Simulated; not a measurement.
# O8Cr3K, r2SCAN: a self-consistent calculation at fixed positions

Program: an electronic-structure code (development build), plane waves with its own PAW datasets. The cell matches entry 1528206 of the Crystallography Open Database, at 0.993 times its volume per atom.

## Input

Lengths are in Å, energies in eV and positions fractional. Keys for the starting density, mixing and convergence are left out.

```yaml
crystal:
  lattice:
    - [4.287076, 2.727005, 0.0]
    - [4.287076, -2.727005, 0.0]
    - [0.882919, 0.0, -7.572943]
  atoms:
    - { symbol: O, position: [0.225, 0.225, 0.449] }
    - { symbol: O, position: [0.775, 0.775, 0.551] }
    - { symbol: O, position: [0.274, 0.774, 0.685] }
    - { symbol: O, position: [0.226, 0.726, 0.315] }
    - { symbol: O, position: [0.726, 0.226, 0.315] }
    - { symbol: O, position: [0.774, 0.274, 0.685] }
    - { symbol: Cr, position: [0.0, 0.0, 0.5] }
    - { symbol: Cr, position: [0.625, 0.625, 0.707] }
    - { symbol: Cr, position: [0.375, 0.375, 0.293] }
    - { symbol: K, position: [0.0, 0.0, 0.0] }
    - { symbol: O, position: [0.682, 0.682, 0.892] }
    - { symbol: O, position: [0.318, 0.318, 0.108] }
kpoints:
  mp_grid: { grid: [4, 4, 3], shift: [0.0, 0.0, 0.5] }
magnetization:
  spin_polarized: false
scf:
  occupations: { method: fermi_dirac, width: 0.1223 }
  lower_state_search: "off"
hamiltonian:
  pseudopotentials: { kind: paw }
  xc: r2scan
basis:
  ecutwfc: 500
```

## Result

- Free energy: -16240.9216 eV per cell, -1353.4101 eV per atom (its zero depends on the PAW datasets)
- Energy extrapolated to zero smearing: -16240.7336 eV per cell
- Valence electrons: 99
- k-points at the start of the run: 17
- Spin: not polarised

Electrons near each atom are the smooth valence density's integral over a sphere (radii in Å: O 0.95, Cr 1.40, K 1.40). The spheres may overlap, only waves up to 11 Å⁻¹ are summed, and the values aren't ionic charges.

| Atom | Electrons |
|---|---|
| O 1 | 5.76 |
| O 2 | 5.76 |
| O 3 | 5.79 |
| O 4 | 5.79 |
| O 5 | 5.79 |
| O 6 | 5.79 |
| Cr 7 | 14.01 |
| Cr 8 | 17.38 |
| Cr 9 | 17.38 |
| K 10 | 7.83 |
| O 11 | 5.79 |
| O 12 | 5.79 |

Long-wave Fourier components of the smooth valence density, as its integral over the cell times exp(-iG·r), in electrons:

| h k l | d, Å | Re | Im |
|---|---|---|---|
| 0 0 1 | 7.573 | -22.8 | 0.00 |
| 0 1 0 | 4.593 | -0.68 | 0.00 |
| 1 0 0 | 4.593 | -0.68 | 0.00 |
| 1 1 0 | 4.258 | 20.5 | 0.00 |
| 0 1 1 | 4.041 | -28.9 | 0.00 |
| 1 0 1 | 4.041 | -28.9 | 0.00 |
| 1 1 1 | 3.910 | 21.5 | 0.00 |
| 0 1 -1 | 3.823 | 17.9 | 0.00 |
| 1 0 -1 | 3.823 | 17.9 | 0.00 |
| 0 0 2 | 3.787 | -5.03 | 0.00 |
| 1 1 -1 | 3.541 | -36.2 | 0.00 |
| 0 1 2 | 3.015 | 29.7 | 0.00 |
| 1 0 2 | 3.015 | 29.7 | 0.00 |
| 1 1 2 | 3.008 | -10.6 | 0.00 |

This state isn't known to be the ground state.
